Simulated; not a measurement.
# Fe2Nb2O8, a composed functional: a self-consistent calculation at fixed positions

Program: an electronic-structure code (development build), plane waves with its own PAW datasets. The cell is disordered. It was generated, and needn't be a real material.

## Input

Lengths are in Å, energies in eV and positions fractional. Keys for the starting density, mixing and convergence are left out.

```yaml
crystal:
  lattice:
    - [4.905362, -0.161479, 0.569308]
    - [0.743671, 6.207337, -0.431017]
    - [-0.709057, 0.003201, 4.618081]
  atoms:
    - { symbol: Fe, position: [0.873582, 0.027341, 0.183991] }
    - { symbol: Fe, position: [0.391817, 0.061112, 0.87827] }
    - { symbol: Nb, position: [0.926931, 0.555723, 0.110934] }
    - { symbol: Nb, position: [0.432477, 0.655673, 0.516248] }
    - { symbol: O, position: [0.85345, 0.421455, 0.584319] }
    - { symbol: O, position: [0.291243, 0.02829, 0.40037] }
    - { symbol: O, position: [0.563659, 0.312745, 0.231952] }
    - { symbol: O, position: [0.921623, 0.770302, 0.676023] }
    - { symbol: O, position: [0.334106, 0.738511, 0.022921] }
    - { symbol: O, position: [0.198213, 0.367682, 0.716024] }
    - { symbol: O, position: [0.539777, 0.38723, 0.865318] }
    - { symbol: O, position: [0.810621, 0.181657, 0.763208] }
kpoints:
  mp_grid: { grid: [4, 3, 4], shift: [0.5, 0.5, 0.5] }
magnetization:
  spin_polarized: false
scf:
  occupations: { method: fermi_dirac }
  lower_state_search: "off"
hamiltonian:
  pseudopotentials: { kind: paw }
  xc: { exchange: r2scan, correlation: pbesol }
basis:
  ecutwfc: 500
```

## Result

- Free energy: -22653.0192 eV per cell, -1887.7516 eV per atom (its zero depends on the PAW datasets)
- Energy extrapolated to zero smearing: -22652.8613 eV per cell
- Valence electrons: 106
- k-points at the start of the run: 24
- Spin: not polarised

Electrons near each atom are the smooth valence density's integral over a sphere (radii in Å: Fe 1.40, Nb 1.40, O 0.95). The spheres may overlap, only waves up to 11 Å⁻¹ are summed, and the values aren't ionic charges.

| Atom | Electrons |
|---|---|
| Fe 1 | 14.97 |
| Fe 2 | 15.09 |
| Nb 3 | 10.72 |
| Nb 4 | 10.70 |
| O 5 | 5.47 |
| O 6 | 5.47 |
| O 7 | 5.47 |
| O 8 | 5.43 |
| O 9 | 5.54 |
| O 10 | 5.45 |
| O 11 | 5.47 |
| O 12 | 5.40 |

Long-wave Fourier components of the smooth valence density, as its integral over the cell times exp(-iG·r), in electrons:

| h k l | d, Å | Re | Im |
|---|---|---|---|
| 0 1 0 | 6.226 | 4.94 | -5.71 |
| 1 0 0 | 4.924 | -3.67 | 1.63 |
| 0 0 1 | 4.653 | 10.4 | 4.44 |
| 1 1 0 | 4.011 | 5.17 | -0.60 |
| 0 1 -1 | 3.885 | 4.29 | -0.31 |
| 1 -1 0 | 3.729 | -7.42 | -7.84 |
| 0 1 1 | 3.587 | 14.3 | -10.5 |
| 1 0 -1 | 3.434 | -10.2 | 10.2 |
| 1 0 1 | 3.332 | 8.33 | -7.34 |
| 1 1 -1 | 3.162 | -7.93 | 20.3 |
| 0 2 0 | 3.113 | 13.9 | -11.6 |
| 1 -1 1 | 2.948 | -1.15 | -12.0 |
| 1 1 1 | 2.927 | 0.07 | -4.58 |
| 1 -1 -1 | 2.873 | -10.8 | -2.51 |

This state isn't known to be the ground state.
